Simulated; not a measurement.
# F4Ti4O4H4, PBE +U: a self-consistent calculation at fixed positions

Program: an electronic-structure code (development build), plane waves with its own PAW datasets. The cell is a known structure type with other elements put in, at an estimated volume. It was generated, and needn't be a real material.

## Input

Lengths are in Å, energies in eV and positions fractional. Keys for the starting density, mixing and convergence are left out.

```yaml
crystal:
  lattice:
    - [5.36543303, 0.0, 0.0]
    - [0.0, 6.45349889, 0.0]
    - [-1.99840815, 0.0, 4.73090305]
  atoms:
    - { symbol: F, position: [0.3721, 0.38357, 0.7381] }
    - { symbol: F, position: [0.1279, 0.88357, 0.2619] }
    - { symbol: F, position: [0.6279, 0.61643, 0.2619] }
    - { symbol: F, position: [0.8721, 0.11643, 0.7381] }
    - { symbol: Ti, position: [0.25725, 0.1225, 0.99112] }
    - { symbol: Ti, position: [0.24275, 0.6225, 0.00888] }
    - { symbol: Ti, position: [0.74275, 0.8775, 0.00888] }
    - { symbol: Ti, position: [0.75725, 0.3775, 0.99112] }
    - { symbol: O, position: [0.1611, 0.36452, 0.1783] }
    - { symbol: O, position: [0.3389, 0.86452, 0.8217] }
    - { symbol: O, position: [0.8389, 0.63548, 0.8217] }
    - { symbol: O, position: [0.6611, 0.13548, 0.1783] }
    - { symbol: H, position: [0.208722, 0.370302, 0.383113] }
    - { symbol: H, position: [0.291278, 0.870302, 0.616887] }
    - { symbol: H, position: [0.791278, 0.629698, 0.616887] }
    - { symbol: H, position: [0.708722, 0.129698, 0.383113] }
kpoints:
  mp_grid: { grid: [4, 3, 4], shift: [0.0, 0.5, 0.5] }
magnetization:
  spin_polarized: true
scf:
  occupations: { method: fermi_dirac }
hamiltonian:
  pseudopotentials: { kind: paw }
  xc: pbe
  hubbard:
    projectors: all-electron-ortho-atomic
    sites: [{ species: Ti, l: d, u_eff: 2.39 }]
basis:
  ecutwfc: 420
```

## Result

- Free energy: -15568.1342 eV per cell, -973.0084 eV per atom (its zero depends on the PAW datasets)
- Energy extrapolated to zero smearing: -15568.1328 eV per cell
- Valence electrons: 104
- k-points at the start of the run: 24 (the crystal's symmetry wasn't imposed)
- Spin: collinear
- Total spin moment of the cell: about 0.0 μB

Electrons near each atom are the smooth valence density's integral over a sphere (radii in Å: F 0.96, Ti 1.40, O 0.95, H 0.66). The spheres may overlap, only waves up to 11 Å⁻¹ are summed, and the values aren't ionic charges. The spin moments are the program's own, from other spheres that don't overlap.

| Atom | Electrons | Spin moment, μB |
|---|---|---|
| F 1 | 6.76 | -0.01 |
| F 2 | 6.76 | 0.01 |
| F 3 | 6.76 | 0.01 |
| F 4 | 6.76 | -0.01 |
| Ti 5 | 11.54 | -1.20 |
| Ti 6 | 11.54 | 1.20 |
| Ti 7 | 11.54 | 1.20 |
| Ti 8 | 11.54 | -1.20 |
| O 9 | 6.02 | 0.00 |
| O 10 | 6.02 | 0.00 |
| O 11 | 6.02 | 0.00 |
| O 12 | 6.02 | 0.00 |
| H 13 | 1.02 | 0.00 |
| H 14 | 1.02 | 0.00 |
| H 15 | 1.02 | 0.00 |
| H 16 | 1.02 | 0.00 |

Long-wave Fourier components of the smooth valence density, as its integral over the cell times exp(-iG·r), in electrons:

| h k l | d, Å | Re | Im |
|---|---|---|---|
| 0 0 1 | 4.731 | 43.4 | 0.00 |
| 1 1 0 | 3.924 | 3.78 | 0.00 |
| 1 -1 0 | 3.924 | 3.78 | 0.00 |
| 0 1 1 | 3.816 | 2.43 | 0.00 |
| 0 1 -1 | 3.816 | -2.43 | 0.00 |
| 1 1 -1 | 3.619 | -4.51 | 0.00 |
| 1 -1 -1 | 3.619 | -4.51 | 0.00 |
| 0 2 0 | 3.227 | 0.86 | 0.00 |
| 1 2 0 | 2.702 | 3.44 | 0.00 |
| 1 -2 0 | 2.702 | -3.44 | 0.00 |
| 0 2 1 | 2.666 | -0.17 | 0.00 |
| 0 2 -1 | 2.666 | -0.17 | 0.00 |
| 2 0 -1 | 2.655 | 5.83 | 0.00 |
| 1 1 1 | 2.645 | -4.71 | 0.00 |

This state isn't known to be the ground state.
